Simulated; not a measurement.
# Ta4Pt4Si4, a composed functional: a self-consistent calculation at fixed positions

Program: an electronic-structure code (development build), plane waves with its own PAW datasets. The cell is a known structure type with other elements put in, at an estimated volume. It was generated, and needn't be a real material.

## Input

Lengths are in Å, energies in eV and positions fractional. Keys for the starting density, mixing and convergence are left out.

```yaml
crystal:
  lattice:
    - [6.382681, 0.0, 0.0]
    - [0.0, 3.800139, 0.0]
    - [0.0, 0.0, 7.323507]
  atoms:
    - { symbol: Ta, position: [0.0264, 0.25, 0.1687] }
    - { symbol: Ta, position: [0.4736, 0.75, 0.6687] }
    - { symbol: Ta, position: [0.5264, 0.25, 0.3313] }
    - { symbol: Ta, position: [0.9736, 0.75, 0.8313] }
    - { symbol: Pt, position: [0.1506, 0.25, 0.5637] }
    - { symbol: Pt, position: [0.3494, 0.75, 0.0637] }
    - { symbol: Pt, position: [0.6506, 0.25, 0.9363] }
    - { symbol: Pt, position: [0.8494, 0.75, 0.4363] }
    - { symbol: Si, position: [0.7706, 0.25, 0.6308] }
    - { symbol: Si, position: [0.7294, 0.75, 0.1308] }
    - { symbol: Si, position: [0.2706, 0.25, 0.8692] }
    - { symbol: Si, position: [0.2294, 0.75, 0.3692] }
kpoints:
  mp_grid: { grid: [3, 5, 3], shift: [0.5, 0.5, 0.0] }
magnetization:
  spin_polarized: false
scf:
  occupations: { method: fermi_dirac }
  lower_state_search: "off"
hamiltonian:
  pseudopotentials: { kind: paw }
  xc: { exchange: { slater: 0.19, rpw86: 0.81 }, correlation: lyp }
basis:
  ecutwfc: 420
```

## Result

- Free energy: -92225.7542 eV per cell, -7685.4795 eV per atom (its zero depends on the PAW datasets)
- Energy extrapolated to zero smearing: -92225.6477 eV per cell
- Valence electrons: 140
- k-points at the start of the run: 12
- Spin: not polarised

Electrons near each atom are the smooth valence density's integral over a sphere (radii in Å: Ta 1.40, Pt 1.40, Si 1.40). The spheres may overlap, only waves up to 11 Å⁻¹ are summed, and the values aren't ionic charges.

| Atom | Electrons |
|---|---|
| Ta 1 | 11.25 |
| Ta 2 | 11.25 |
| Ta 3 | 11.25 |
| Ta 4 | 11.25 |
| Pt 5 | 17.45 |
| Pt 6 | 17.45 |
| Pt 7 | 17.45 |
| Pt 8 | 17.45 |
| Si 9 | 4.24 |
| Si 10 | 4.24 |
| Si 11 | 4.24 |
| Si 12 | 4.24 |

Long-wave Fourier components of the smooth valence density, as its integral over the cell times exp(-iG·r), in electrons:

| h k l | d, Å | Re | Im |
|---|---|---|---|
| 1 0 1 | 4.812 | -13.4 | 0.00 |
| 1 0 -1 | 4.812 | -13.4 | 0.00 |
| 0 0 2 | 3.662 | 18.1 | 0.00 |
| 0 1 1 | 3.373 | -2.94 | 0.00 |
| 0 1 -1 | 3.373 | 2.94 | 0.00 |
| 2 0 0 | 3.191 | 6.93 | 0.00 |
| 1 0 2 | 3.176 | -25.4 | 0.00 |
| 1 0 -2 | 3.176 | 25.4 | 0.00 |
| 1 1 1 | 2.982 | 27.1 | 0.00 |
| 1 1 -1 | 2.982 | 27.1 | 0.00 |
| 1 -1 1 | 2.982 | -27.1 | 0.00 |
| 1 -1 -1 | 2.982 | -27.1 | 0.00 |
| 2 0 1 | 2.926 | 7.70 | 0.00 |
| 2 0 -1 | 2.926 | -7.70 | 0.00 |

This state isn't known to be the ground state.
